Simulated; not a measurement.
# SrTiBr3, PBE0: a self-consistent calculation at fixed positions

Program: an electronic-structure code (development build), plane waves with its own PAW datasets. The cell is a known structure type with other elements put in, at an estimated volume. It was generated, and needn't be a real material.

## Input

Lengths are in Å, energies in eV and positions fractional. Keys for the starting density, mixing and convergence are left out.

```yaml
crystal:
  lattice:
    - [5.01522827, 0.0, 0.0]
    - [0.0, 5.01522827, 0.0]
    - [0.0, 0.0, 5.01522827]
  atoms:
    - { symbol: Sr, position: [0.5, 0.5, 0.5], spin: 0.0 }
    - { symbol: Ti, position: [0.0, 0.0, 0.0], spin: 1.0 }
    - { symbol: Br, position: [0.5, 0.0, 0.0], spin: 0.0 }
    - { symbol: Br, position: [0.0, 0.5, 0.0], spin: 0.0 }
    - { symbol: Br, position: [0.0, 0.0, 0.5], spin: 0.0 }
kpoints:
  mp_grid: { grid: [4, 4, 4], shift: [0, 0, 0] }
magnetization:
  spin_polarized: true
scf:
  occupations: { method: fermi_dirac, width: 0.0436 }
hamiltonian:
  pseudopotentials: { kind: paw }
  xc: pbe0
basis:
  ecutwfc: 420
```

## Result

- Free energy: -14406.5583 eV per cell, -2881.3117 eV per atom (its zero depends on the PAW datasets)
- Energy extrapolated to zero smearing: -14406.5581 eV per cell
- Valence electrons: 43
- k-points at the start of the run: 10
- Spin: collinear
- Total spin moment of the cell: about 3.0 μB

Electrons near each atom are the smooth valence density's integral over a sphere (radii in Å: Sr 1.40, Ti 1.40, Br 1.40). The spheres may overlap, only waves up to 11 Å⁻¹ are summed, and the values aren't ionic charges. The spin moments are the program's own, from other spheres that don't overlap.

| Atom | Electrons | Spin moment, μB |
|---|---|---|
| Sr 1 | 7.86 | 0.07 |
| Ti 2 | 11.33 | 1.84 |
| Br 3 | 6.27 | 0.02 |
| Br 4 | 6.27 | 0.02 |
| Br 5 | 6.27 | 0.02 |

Long-wave Fourier components of the smooth valence density, as its integral over the cell times exp(-iG·r), in electrons:

| h k l | d, Å | Re | Im |
|---|---|---|---|
| 0 0 1 | 5.015 | 8.09 | 0.00 |
| 0 1 0 | 5.015 | 8.09 | 0.00 |
| 1 0 0 | 5.015 | 8.09 | 0.00 |
| 0 1 1 | 3.546 | 10.0 | 0.00 |
| 0 1 -1 | 3.546 | 10.0 | 0.00 |
| 1 0 1 | 3.546 | 10.0 | 0.00 |
| 1 0 -1 | 3.546 | 10.0 | 0.00 |
| 1 1 0 | 3.546 | 10.0 | 0.00 |
| 1 -1 0 | 3.546 | 10.0 | 0.00 |
| 1 1 1 | 2.896 | -5.18 | 0.00 |
| 1 1 -1 | 2.896 | -5.18 | 0.00 |
| 1 -1 1 | 2.896 | -5.18 | 0.00 |
| 1 -1 -1 | 2.896 | -5.18 | 0.00 |
| 0 0 2 | 2.508 | 15.6 | 0.00 |

This state isn't known to be the ground state.
